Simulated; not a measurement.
# Se3In2Lu2Si2Au2, a composed functional: a self-consistent calculation at fixed positions

Program: an electronic-structure code (development build), plane waves with its own PAW datasets. The cell is a stack of two films. It was generated, and needn't be a real material.

## Input

Lengths are in Å, energies in eV and positions fractional. Keys for the starting density, mixing and convergence are left out.

```yaml
crystal:
  lattice:
    - [4.1897, 9.8e-05, 0.00377]
    - [2.094933, 3.622316, 0.006091]
    - [0.016141, 0.020795, 17.834747]
  atoms:
    - { symbol: Se, position: [0.913023, 0.645174, 0.354042] }
    - { symbol: Se, position: [0.260411, 0.034964, 0.156945] }
    - { symbol: In, position: [0.896498, 0.80591, 0.078367] }
    - { symbol: In, position: [0.286827, 0.95759, 0.428] }
    - { symbol: Se, position: [0.577689, 0.373924, 0.255791] }
    - { symbol: Lu, position: [0.356354, 0.259407, 0.926882] }
    - { symbol: Lu, position: [0.342338, 0.245362, 0.710813] }
    - { symbol: Si, position: [0.757834, 0.524209, 0.628462] }
    - { symbol: Si, position: [0.722496, 0.534571, 0.808563] }
    - { symbol: Au, position: [0.008698, 0.891973, 0.608044] }
    - { symbol: Au, position: [0.924268, 0.032287, 0.837871] }
kpoints:
  mp_grid: { grid: [5, 5, 1], shift: [0.0, 0.0, 0.5] }
magnetization:
  spin_polarized: false
scf:
  occupations: { method: fermi_dirac }
  lower_state_search: "off"
hamiltonian:
  pseudopotentials: { kind: paw }
  xc: { exchange: r2scan, correlation: pbe }
basis:
  ecutwfc: 500
```

## Result

- Free energy: -84739.1670 eV per cell, -7703.5606 eV per atom (its zero depends on the PAW datasets)
- Energy extrapolated to zero smearing: -84739.0305 eV per cell
- Valence electrons: 170
- k-points at the start of the run: 13
- Spin: not polarised

Electrons near each atom are the smooth valence density's integral over a sphere (radii in Å: Se 1.40, In 1.40, Lu 1.40, Si 1.40, Au 1.40). The spheres may overlap, only waves up to 11 Å⁻¹ are summed, and the values aren't ionic charges.

| Atom | Electrons |
|---|---|
| Se 1 | 14.95 |
| Se 2 | 14.96 |
| In 3 | 11.37 |
| In 4 | 11.29 |
| Se 5 | 14.75 |
| Lu 6 | 22.78 |
| Lu 7 | 22.94 |
| Si 8 | 3.75 |
| Si 9 | 4.72 |
| Au 10 | 18.10 |
| Au 11 | 18.50 |

Long-wave Fourier components of the smooth valence density, as its integral over the cell times exp(-iG·r), in electrons:

| h k l | d, Å | Re | Im |
|---|---|---|---|
| 0 0 1 | 17.835 | 8.34 | 15.8 |
| 0 0 2 | 8.917 | -24.6 | 6.12 |
| 0 0 3 | 5.945 | 9.05 | 6.78 |
| 0 0 4 | 4.459 | -32.5 | 17.8 |
| 1 1 0 | 3.627 | -12.1 | 26.7 |
| 1 0 0 | 3.627 | 7.19 | -25.1 |
| 0 1 0 | 3.622 | 27.2 | -22.6 |
| 0 0 5 | 3.567 | -9.09 | 2.41 |
| 1 1 1 | 3.556 | -30.9 | 8.02 |
| 1 0 1 | 3.554 | 3.07 | -0.66 |
| 1 0 -1 | 3.554 | -24.2 | -8.42 |
| 1 1 -1 | 3.552 | 14.7 | 13.9 |
| 0 1 1 | 3.551 | 29.4 | -7.40 |
| 0 1 -1 | 3.548 | -20.0 | -36.3 |

This state isn't known to be the ground state.
